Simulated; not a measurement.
# Tl3Y3Ti3, r2SCAN: a self-consistent calculation at fixed positions

Program: an electronic-structure code (development build), plane waves with its own PAW datasets. The cell is a known structure type with other elements put in, at an estimated volume. It was generated, and needn't be a real material.

## Input

Lengths are in Å, energies in eV and positions fractional. Keys for the starting density, mixing and convergence are left out.

```yaml
crystal:
  lattice:
    - [3.737382, 6.473335, 0.0]
    - [-3.737382, 6.473335, 0.0]
    - [0.0, 0.0, 4.579974]
  atoms:
    - { symbol: Tl, position: [0.3333, 0.3334, 0.5] }
    - { symbol: Tl, position: [0.6667, 0.6666, 0.5] }
    - { symbol: "Y", position: [0.5712, 0.4288, 0.0] }
    - { symbol: "Y", position: [0.4288, 0.0, 0.0] }
    - { symbol: "Y", position: [0.0, 0.5712, 0.0] }
    - { symbol: Tl, position: [0.0, 0.0, 0.0] }
    - { symbol: Ti, position: [0.2442, 0.7558, 0.5] }
    - { symbol: Ti, position: [0.7558, 0.0, 0.5] }
    - { symbol: Ti, position: [0.0, 0.2442, 0.5] }
kpoints:
  mp_grid: { grid: [3, 3, 4], shift: [0.0, 0.0, 0.0] }
magnetization:
  spin_polarized: false
scf:
  occupations: { method: tetrahedron }
  lower_state_search: "off"
hamiltonian:
  pseudopotentials: { kind: paw }
  xc: r2scan
basis:
  ecutwfc: 500
```

## Result

- Free energy: -53468.8223 eV per cell, -5940.9803 eV per atom (its zero depends on the PAW datasets)
- Valence electrons: 108
- k-points at the start of the run: 12
- Spin: not polarised

Electrons near each atom are the smooth valence density's integral over a sphere (radii in Å: Tl 1.40, Y 1.40, Ti 1.40). The spheres may overlap, only waves up to 11 Å⁻¹ are summed, and the values aren't ionic charges.

| Atom | Electrons |
|---|---|
| Tl 1 | 11.62 |
| Tl 2 | 11.62 |
| Y 3 | 8.79 |
| Y 4 | 8.79 |
| Y 5 | 8.79 |
| Tl 6 | 11.56 |
| Ti 7 | 10.62 |
| Ti 8 | 10.62 |
| Ti 9 | 10.62 |

Long-wave Fourier components of the smooth valence density, as its integral over the cell times exp(-iG·r), in electrons:

| h k l | d, Å | Re | Im |
|---|---|---|---|
| 0 1 0 | 6.473 | 4.06 | 0.00 |
| 1 0 0 | 6.473 | 4.07 | 0.00 |
| 1 1 0 | 6.473 | 4.07 | 0.00 |
| 0 0 1 | 4.580 | -15.2 | 0.00 |
| 0 1 1 | 3.739 | 2.79 | 0.00 |
| 0 1 -1 | 3.739 | 2.79 | 0.00 |
| 1 0 1 | 3.739 | 2.78 | 0.00 |
| 1 0 -1 | 3.739 | 2.78 | 0.00 |
| 1 1 1 | 3.739 | 2.78 | 0.00 |
| 1 1 -1 | 3.739 | 2.78 | 0.00 |
| 1 2 0 | 3.737 | 10.2 | 5.52 |
| 1 -1 0 | 3.737 | 10.2 | 5.52 |
| 2 1 0 | 3.737 | 10.2 | -5.52 |
| 0 2 0 | 3.237 | 5.11 | 0.00 |

This state isn't known to be the ground state.
